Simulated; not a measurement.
# Au2InNd, PBE with spin-orbit coupling: a self-consistent calculation at fixed positions

Program: an electronic-structure code (development build), plane waves with its own PAW datasets. The cell is strained, with displaced atoms. It was generated, and needn't be a real material.

## Input

Lengths are in Å, energies in eV and positions fractional. Keys for the starting density, mixing and convergence are left out.

```yaml
crystal:
  lattice:
    - [0.001863, 3.537817, 3.501491]
    - [3.594716, -0.035799, 3.539154]
    - [3.590741, 3.571505, -0.031824]
  atoms:
    - { symbol: Au, position: [0.231525, 0.191396, 0.311046] }
    - { symbol: Au, position: [0.775114, 0.766675, 0.745301] }
    - { symbol: In, position: [0.926354, 0.97144, 0.10173] }
    - { symbol: Nd, position: [0.43207, 0.521686, 0.500566], spin: 3, spin_axis: [0.00037, 0.71075, 0.70345] }
kpoints:
  mp_grid: { grid: [5, 4, 4], shift: [0.5, 0.0, 0.0] }
magnetization:
  noncollinear: true
  spin_orbit: true
scf:
  occupations: { method: gaussian, width: 0.1941 }
hamiltonian:
  pseudopotentials: { kind: paw_fr }
  xc: pbe
basis:
  ecutwfc: 420
```

## Result

- Free energy: -39313.3777 eV per cell, -9828.3444 eV per atom (its zero depends on the PAW datasets)
- Energy extrapolated to zero smearing: -39313.3421 eV per cell
- Valence electrons: 65
- k-points at the start of the run: 80
- Spin: spinor wavefunctions
- Total spin moment of the cell: about (3.1, -0.5, -0.8) μB

Electrons near each atom are the smooth valence density's integral over a sphere (radii in Å: Au 1.40, In 1.40, Nd 1.40). The spheres may overlap, only waves up to 11 Å⁻¹ are summed, and the values aren't ionic charges. The spin moments are the program's own, under a smooth weight round each atom that overlaps its neighbours', so an atom can show some of a neighbour's spin and they needn't add up to the total.

| Atom | Electrons | Spin moment (x, y, z), μB |
|---|---|---|
| Au 1 | 17.89 | 0.01, 0.00, 0.00 |
| Au 2 | 17.92 | 0.01, 0.00, 0.00 |
| In 3 | 11.48 | 0.00, 0.00, 0.00 |
| Nd 4 | 11.64 | 2.76, -0.42, -0.72 |

Long-wave Fourier components of the smooth valence density, as the integral over the cell of the density times exp(-iG·r), in electrons:

| h k l | d, Å | Re | Im |
|---|---|---|---|
| 0 1 0 | 4.148 | 7.16 | 3.84 |
| 0 0 1 | 4.142 | -7.32 | -4.59 |
| 1 1 1 | 4.093 | -3.96 | -2.20 |
| 1 0 0 | 4.090 | 4.25 | 0.39 |
| 0 1 1 | 3.592 | -11.2 | -3.78 |
| 1 0 1 | 3.572 | -10.4 | 7.07 |
| 1 1 0 | 3.536 | -10.2 | 4.66 |
| 0 1 -1 | 2.538 | 26.4 | 9.39 |
| 1 -1 0 | 2.534 | 29.7 | 1.47 |
| 1 1 2 | 2.532 | 29.1 | -7.05 |
| 1 2 1 | 2.522 | 29.2 | 3.10 |
| 1 0 -1 | 2.518 | 25.6 | 10.6 |
| 2 1 1 | 2.489 | 27.6 | 4.42 |
| 0 2 1 | 2.167 | -2.76 | -0.79 |

This state isn't known to be the ground state. An open f shell has many self-consistent states, and a run often ends in a higher one.
